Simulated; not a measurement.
# VF3K, a composed functional: a self-consistent calculation at fixed positions

Program: an electronic-structure code (development build), plane waves with its own PAW datasets. The cell is strained, with displaced atoms. It was generated, and needn't be a real material.

## Input

Lengths are in Å, energies in eV and positions fractional. Keys for the starting density, mixing and convergence are left out.

```yaml
crystal:
  lattice:
    - [4.145081, -0.005362, 0.010774]
    - [-0.005362, 4.141563, 0.009738]
    - [0.010774, 0.009738, 4.133624]
  atoms:
    - { symbol: V, position: [0.522119, 0.497245, 0.503994], spin: 2.0 }
    - { symbol: F, position: [0.512205, 0.477622, 0.00739] }
    - { symbol: F, position: [0.071213, 0.531974, 0.447116] }
    - { symbol: F, position: [0.528011, 0.990931, 0.523884] }
    - { symbol: K, position: [0.988765, 0.030028, 0.015869] }
kpoints:
  mp_grid: { grid: [4, 4, 4], shift: [0, 0, 0] }
magnetization:
  spin_polarized: true
scf:
  occupations: { method: fermi_dirac }
hamiltonian:
  pseudopotentials: { kind: paw }
  xc: { exchange: pbe, correlation: pbe, exx: { coeff: 0.408 } }
basis:
  ecutwfc: 420
```

## Result

- Free energy: -6882.6856 eV per cell, -1376.5371 eV per atom (its zero depends on the PAW datasets)
- Energy extrapolated to zero smearing: -6882.6856 eV per cell
- Valence electrons: 43
- k-points at the start of the run: 36
- Spin: collinear
- Total spin moment of the cell: about 3.0 μB

Electrons near each atom are the smooth valence density's integral over a sphere (radii in Å: V 1.40, F 0.96, K 1.40). The spheres may overlap, only waves up to 11 Å⁻¹ are summed, and the values aren't ionic charges. The spin moments are the program's own, from other spheres that don't overlap.

| Atom | Electrons | Spin moment, μB |
|---|---|---|
| V 1 | 12.42 | 2.12 |
| F 2 | 6.80 | 0.03 |
| F 3 | 6.82 | 0.03 |
| F 4 | 6.80 | 0.03 |
| K 5 | 7.83 | 0.00 |

Long-wave Fourier components of the smooth valence density, as its integral over the cell times exp(-iG·r), in electrons:

| h k l | d, Å | Re | Im |
|---|---|---|---|
| 1 0 0 | 4.145 | -10.3 | 0.68 |
| 0 1 0 | 4.141 | -9.82 | -0.63 |
| 0 0 1 | 4.133 | -9.49 | -1.80 |
| 1 0 1 | 2.935 | 7.39 | -1.96 |
| 1 -1 0 | 2.934 | 7.63 | 1.42 |
| 0 1 1 | 2.933 | 7.51 | -0.76 |
| 1 1 0 | 2.926 | 8.74 | 2.76 |
| 1 0 -1 | 2.919 | 9.13 | 3.81 |
| 0 1 -1 | 2.919 | 7.10 | -5.05 |
| 1 1 1 | 2.396 | 10.8 | -2.50 |
| 1 -1 1 | 2.393 | 10.7 | -0.73 |
| 1 -1 -1 | 2.392 | 10.2 | -1.54 |
| 1 1 -1 | 2.380 | 9.06 | -2.70 |
| 2 0 0 | 2.072 | 19.6 | -6.63 |

This state isn't known to be the ground state.
